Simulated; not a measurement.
# Cl4IK2, PBE: a self-consistent calculation at fixed positions

Program: an electronic-structure code (development build), plane waves with its own PAW datasets. The cell is a known structure type with other elements put in, then strained and with its atoms displaced. It was generated, and needn't be a real material.

## Input

Lengths are in Å, energies in eV and positions fractional. Keys for the starting density, mixing and convergence are left out.

```yaml
crystal:
  lattice:
    - [7.664631, -0.068174, 0.024759]
    - [-0.068174, 7.534529, 0.051596]
    - [0.0144, 0.030008, 4.366633]
  atoms:
    - { symbol: Cl, position: [0.242876, 0.220903, 0.015638] }
    - { symbol: Cl, position: [0.744305, 0.246439, 0.022228] }
    - { symbol: Cl, position: [0.788534, 0.79508, 0.966098] }
    - { symbol: Cl, position: [0.262352, 0.754051, 0.02832] }
    - { symbol: I, position: [0.964011, 0.970601, 0.990914] }
    - { symbol: K, position: [0.494994, 0.990545, 0.565518] }
    - { symbol: K, position: [0.989323, 0.506899, 0.527704] }
kpoints:
  mp_grid: { grid: [3, 3, 4], shift: [0.0, 0.0, 0.5] }
magnetization:
  spin_polarized: false
scf:
  occupations: { method: fermi_dirac }
  lower_state_search: "off"
hamiltonian:
  pseudopotentials: { kind: paw }
  xc: pbe
basis:
  ecutwfc: 420
```

## Result

- Free energy: -14909.5736 eV per cell, -2129.9391 eV per atom (its zero depends on the PAW datasets)
- Energy extrapolated to zero smearing: -14909.5122 eV per cell
- Valence electrons: 63
- k-points at the start of the run: 18
- Spin: not polarised

Electrons near each atom are the smooth valence density's integral over a sphere (radii in Å: Cl 1.28, I 1.40, K 1.40). The spheres may overlap, only waves up to 11 Å⁻¹ are summed, and the values aren't ionic charges.

| Atom | Electrons |
|---|---|
| Cl 1 | 6.18 |
| Cl 2 | 6.18 |
| Cl 3 | 6.86 |
| Cl 4 | 6.17 |
| I 5 | 15.70 |
| K 6 | 7.79 |
| K 7 | 7.78 |

Long-wave Fourier components of the smooth valence density, as its integral over the cell times exp(-iG·r), in electrons:

| h k l | d, Å | Re | Im |
|---|---|---|---|
| 1 0 0 | 7.664 | 15.9 | 3.17 |
| 0 1 0 | 7.533 | 18.2 | 3.15 |
| 1 -1 0 | 5.421 | -0.39 | -0.35 |
| 1 1 0 | 5.324 | -0.17 | 5.99 |
| 0 0 1 | 4.366 | 20.7 | 3.39 |
| 2 0 0 | 3.832 | 4.79 | 8.56 |
| 1 0 1 | 3.805 | 10.2 | 1.71 |
| 0 1 1 | 3.800 | 12.8 | 3.46 |
| 1 0 -1 | 3.783 | 13.5 | 2.53 |
| 0 2 0 | 3.767 | 5.65 | 5.30 |
| 0 1 -1 | 3.755 | 15.7 | -0.90 |
| 2 -1 0 | 3.441 | 12.1 | 1.75 |
| 1 -1 -1 | 3.409 | 21.5 | 1.49 |
| 1 -2 0 | 3.405 | 13.6 | -0.14 |

This state isn't known to be the ground state.
